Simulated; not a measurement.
# S2Ni2, r2SCAN +U: a self-consistent calculation at fixed positions

Program: an electronic-structure code (development build), plane waves with its own PAW datasets. The cell is a known structure type with other elements put in, at an estimated volume. It was generated, and needn't be a real material.

## Input

Lengths are in Å, energies in eV and positions fractional. Keys for the starting density, mixing and convergence are left out.

```yaml
crystal:
  lattice:
    - [2.599966, 2.599966, 5.199932]
    - [-2.599966, 2.599966, 0.0]
    - [2.599966, 2.599966, 0.0]
  atoms:
    - { symbol: S, position: [0.0, 0.0, 0.0] }
    - { symbol: S, position: [0.5, 0.5, 0.0] }
    - { symbol: Ni, position: [0.25, 0.0, 0.25], spin: 2.0 }
    - { symbol: Ni, position: [0.75, 0.5, 0.25], spin: -2.0 }
kpoints:
  mp_grid: { grid: [4, 5, 6], shift: [0.5, 0.0, 0.5] }
magnetization:
  spin_polarized: true
scf:
  occupations: { method: gaussian, width: 0.0136 }
hamiltonian:
  pseudopotentials: { kind: paw }
  xc: r2scan
  hubbard:
    projectors: all-electron-ortho-atomic
    sites: [{ species: Ni, l: d, u_eff: 2.23 }]
basis:
  ecutwfc: 500
```

## Result

- Free energy: -13502.0321 eV per cell, -3375.5080 eV per atom (its zero depends on the PAW datasets)
- Energy extrapolated to zero smearing: -13502.0320 eV per cell
- Valence electrons: 48
- k-points at the start of the run: 36
- Spin: collinear
- Total spin moment of the cell: about -0.1 μB

Electrons near each atom are the smooth valence density's integral over a sphere (radii in Å: S 1.32, Ni 1.38). The spheres may overlap, only waves up to 11 Å⁻¹ are summed, and the values aren't ionic charges. The spin moments are the program's own, from other spheres that don't overlap.

| Atom | Electrons | Spin moment, μB |
|---|---|---|
| S 1 | 5.61 | -0.03 |
| S 2 | 5.61 | 0.04 |
| Ni 3 | 17.59 | 1.41 |
| Ni 4 | 17.57 | -1.47 |

Long-wave Fourier components of the smooth valence density, as the integral over the cell of the density times exp(-iG·r), in electrons:

| h k l | d, Å | Re | Im |
|---|---|---|---|
| 1 0 1 | 3.677 | -0.03 | 0.07 |
| 0 0 1 | 3.002 | 5.32 | -26.9 |
| 1 1 0 | 3.002 | 5.29 | -27.0 |
| 1 -1 0 | 3.002 | 5.29 | -27.0 |
| 2 0 1 | 3.002 | 5.32 | 26.9 |
| 1 1 1 | 2.600 | -21.1 | 0.00 |
| 1 -1 1 | 2.600 | -21.1 | 0.00 |
| 2 0 0 | 2.600 | -21.1 | 0.06 |
| 0 1 1 | 2.325 | -0.03 | -0.06 |
| 0 1 -1 | 2.325 | -0.03 | 0.06 |
| 2 1 1 | 2.325 | 0.04 | -0.03 |
| 2 -1 1 | 2.325 | 0.04 | -0.03 |
| 1 0 -1 | 2.123 | 0.07 | 0.05 |
| 3 0 1 | 2.123 | -0.06 | -0.04 |

A later search on this cell and these settings reached a state 3.2 meV per atom lower, so the state above isn't the ground state.
